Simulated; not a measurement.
# F6SeH2, ωPBEh: a self-consistent calculation at fixed positions

Program: an electronic-structure code (development build), plane waves with its own PAW datasets. The cell is a known structure type with other elements put in, then strained and with its atoms displaced. It was generated, and needn't be a real material.

## Input

Lengths are in Å, energies in eV and positions fractional. Keys for the starting density, mixing and convergence are left out.

```yaml
crystal:
  lattice:
    - [4.924899, 0.072179, 0.017562]
    - [-0.964242, 4.763111, 0.000689]
    - [-0.057677, -0.999504, 4.912795]
  atoms:
    - { symbol: F, position: [0.088369, 0.765696, 0.688628] }
    - { symbol: F, position: [0.913181, 0.235577, 0.326649] }
    - { symbol: F, position: [0.295497, 0.95699, 0.193079] }
    - { symbol: F, position: [0.681405, 0.037307, 0.797367] }
    - { symbol: Se, position: [0.01185, 0.9951, 0.003154] }
    - { symbol: H, position: [0.532229, 0.432289, 0.564071] }
    - { symbol: H, position: [0.456909, 0.567413, 0.440002] }
    - { symbol: F, position: [0.233233, 0.320119, 0.908862] }
    - { symbol: F, position: [0.775952, 0.675213, 0.096292] }
kpoints:
  mp_grid: { grid: [2, 2, 2], shift: [0, 0, 0] }
magnetization:
  spin_polarized: false
scf:
  occupations: { method: fermi_dirac, width: 0.0292 }
hamiltonian:
  pseudopotentials: { kind: paw }
  xc: wpbeh
basis:
  ecutwfc: 420
```

## Result

The hybrid ran on the mesh above. Its free energy and density were then corrected to a 4×4×4 mesh, by adding the change that a PBE run showed between the two meshes.

- Free energy: -10343.5320 eV per cell, -1149.2813 eV per atom (its zero depends on the PAW datasets)
- Valence electrons: 60
- k-points at the start of the run: 8
- Spin: not polarised

Electrons near each atom are the smooth valence density's integral over a sphere (radii in Å: F 0.96, Se 1.40, H 0.66). The spheres may overlap, only waves up to 11 Å⁻¹ are summed, and the values aren't ionic charges.

| Atom | Electrons |
|---|---|
| F 1 | 6.64 |
| F 2 | 6.60 |
| F 3 | 6.71 |
| F 4 | 6.58 |
| Se 5 | 16.11 |
| H 6 | 0.54 |
| H 7 | 0.54 |
| F 8 | 6.61 |
| F 9 | 6.61 |

Long-wave Fourier components of the smooth valence density, as its integral over the cell times exp(-iG·r), in electrons:

| h k l | d, Å | Re | Im |
|---|---|---|---|
| 0 0 1 | 4.914 | 20.8 | 0.00 |
| 1 0 0 | 4.836 | 19.3 | -1.35 |
| 0 1 0 | 4.682 | 19.1 | 0.49 |
| 0 1 -1 | 3.785 | 13.7 | 0.69 |
| 1 -1 0 | 3.736 | 10.6 | -1.91 |
| 1 0 -1 | 3.533 | 6.86 | -0.48 |
| 1 0 1 | 3.367 | 9.63 | -2.60 |
| 1 -1 1 | 3.165 | 14.4 | -3.07 |
| 0 1 1 | 3.097 | 8.88 | 0.95 |
| 1 1 0 | 3.084 | 6.73 | -0.41 |
| 1 1 -1 | 2.825 | 16.9 | 0.47 |
| 1 -1 -1 | 2.815 | 18.8 | -1.35 |
| 0 0 2 | 2.457 | -0.16 | -0.35 |
| 1 1 1 | 2.441 | -19.4 | -0.91 |

This state isn't known to be the ground state.
